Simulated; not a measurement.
# ScPt3, HSE06 with spin-orbit coupling: a self-consistent calculation at fixed positions

Program: an electronic-structure code (development build), plane waves with its own PAW datasets. The cell is a known structure type with other elements put in, then strained and with its atoms displaced. It was generated, and needn't be a real material.

## Input

Lengths are in Å, energies in eV and positions fractional. Keys for the starting density, mixing and convergence are left out.

```yaml
crystal:
  lattice:
    - [4.02427, -0.036705, -0.019503]
    - [-0.036705, 3.990088, 0.056584]
    - [-0.019503, 0.056584, 3.980033]
  atoms:
    - { symbol: Sc, position: [0.873982, 0.015491, 0.01425] }
    - { symbol: Pt, position: [0.00657, 0.542797, 0.493389] }
    - { symbol: Pt, position: [0.509939, 0.060483, 0.487351] }
    - { symbol: Pt, position: [0.478455, 0.518118, 0.903313] }
kpoints:
  mp_grid: { grid: [3, 3, 3], shift: [0, 0, 0] }
magnetization:
  noncollinear: true
  spin_orbit: true
scf:
  occupations: { method: fermi_dirac, width: 0.0102 }
hamiltonian:
  pseudopotentials: { kind: paw_fr }
  xc: hse06
basis:
  ecutwfc: 420
```

## Result

The hybrid ran on the mesh above. Its free energy and density were then corrected to a 5×5×5 mesh, by adding the change that a PBE run showed between the two meshes.

- Free energy: -39749.4268 eV per cell, -9937.3567 eV per atom (its zero depends on the PAW datasets)
- Valence electrons: 65
- k-points at the start of the run: 14
- Spin: spinor wavefunctions, with every site's spin moment under 0.01 μB

Electrons near each atom are the smooth valence density's integral over a sphere (radii in Å: Sc 1.40, Pt 1.40). The spheres may overlap, only waves up to 11 Å⁻¹ are summed, and the values aren't ionic charges.

| Atom | Electrons |
|---|---|
| Sc 1 | 9.99 |
| Pt 2 | 17.16 |
| Pt 3 | 17.28 |
| Pt 4 | 17.30 |

Long-wave Fourier components of the smooth valence density, as its integral over the cell times exp(-iG·r), in electrons:

| h k l | d, Å | Re | Im |
|---|---|---|---|
| 1 0 0 | 4.024 | -7.88 | 4.10 |
| 0 1 0 | 3.988 | -6.07 | -0.62 |
| 0 0 1 | 3.979 | -8.01 | 5.30 |
| 1 -1 0 | 2.859 | -6.16 | 1.69 |
| 0 1 1 | 2.857 | -3.06 | -5.29 |
| 1 0 -1 | 2.842 | -5.48 | 8.72 |
| 1 0 1 | 2.816 | -3.06 | -2.87 |
| 1 1 0 | 2.807 | -4.18 | 11.5 |
| 0 1 -1 | 2.778 | -1.18 | 7.99 |
| 1 -1 -1 | 2.352 | 26.4 | 4.64 |
| 1 1 1 | 2.308 | 25.5 | 2.46 |
| 1 -1 1 | 2.292 | 23.4 | 14.5 |
| 1 1 -1 | 2.280 | 24.0 | -7.59 |
| 2 0 0 | 2.012 | 18.9 | 4.39 |

This state isn't known to be the ground state.
